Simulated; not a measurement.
# In2Sc2Ni3Ir, r2SCAN: a self-consistent calculation at fixed positions

Program: an electronic-structure code (development build), plane waves with its own PAW datasets. The cell is a crystal's, with a point defect. It was generated, and needn't be a real material.

## Input

Lengths are in Å, energies in eV and positions fractional. Keys for the starting density, mixing and convergence are left out.

```yaml
crystal:
  lattice:
    - [-3.081668, 0.010338, 3.084606]
    - [3.078096, 0.013794, 3.081035]
    - [0.003456, 6.14242, 0.024132]
  atoms:
    - { symbol: In, position: [0.992484, 0.000327, 0.003708] }
    - { symbol: In, position: [0.492935, 0.502414, 0.50379] }
    - { symbol: Sc, position: [0.983966, 0.011224, 0.499857] }
    - { symbol: Sc, position: [0.483624, 0.498096, 0.003793] }
    - { symbol: Ni, position: [0.002191, 0.500185, 0.252178] }
    - { symbol: Ir, position: [0.511054, 0.985788, 0.75035] }
    - { symbol: Ni, position: [0.012139, 0.489207, 0.737645] }
    - { symbol: Ni, position: [0.519255, 0.98934, 0.254125] }
kpoints:
  mp_grid: { grid: [4, 4, 3], shift: [0.5, 0.5, 0.5] }
magnetization:
  spin_polarized: false
scf:
  occupations: { method: fermi_dirac, width: 0.0135 }
  lower_state_search: "off"
hamiltonian:
  pseudopotentials: { kind: paw }
  xc: r2scan
basis:
  ecutwfc: 500
```

## Result

- Free energy: -44992.9301 eV per cell, -5624.1163 eV per atom (its zero depends on the PAW datasets)
- Energy extrapolated to zero smearing: -44992.9284 eV per cell
- Valence electrons: 119
- k-points at the start of the run: 24
- Spin: not polarised

Electrons near each atom are the smooth valence density's integral over a sphere (radii in Å: In 1.40, Sc 1.40, Ni 1.38, Ir 1.40). The spheres may overlap, only waves up to 11 Å⁻¹ are summed, and the values aren't ionic charges.

| Atom | Electrons |
|---|---|
| In 1 | 11.83 |
| In 2 | 11.89 |
| Sc 3 | 9.92 |
| Sc 4 | 9.84 |
| Ni 5 | 17.78 |
| Ir 6 | 16.28 |
| Ni 7 | 17.79 |
| Ni 8 | 17.78 |

Long-wave Fourier components of the smooth valence density, as its integral over the cell times exp(-iG·r), in electrons:

| h k l | d, Å | Re | Im |
|---|---|---|---|
| 0 0 1 | 6.142 | -1.94 | -2.12 |
| 1 0 0 | 4.360 | 2.67 | 1.41 |
| 0 1 0 | 4.355 | -2.62 | 0.63 |
| 1 0 1 | 3.563 | 3.82 | 2.02 |
| 0 1 1 | 3.563 | 4.83 | -2.92 |
| 1 0 -1 | 3.547 | 0.04 | -3.32 |
| 0 1 -1 | 3.542 | 2.91 | 3.60 |
| 1 1 0 | 3.083 | -23.4 | 2.41 |
| 1 -1 0 | 3.080 | -22.9 | 8.98 |
| 0 0 2 | 3.071 | -23.2 | -2.04 |
| 1 1 1 | 2.764 | 2.46 | 4.36 |
| 1 -1 -1 | 2.754 | 2.27 | -4.60 |
| 1 -1 1 | 2.752 | 0.84 | 3.10 |
| 1 1 -1 | 2.747 | 0.47 | -3.25 |

This state isn't known to be the ground state.
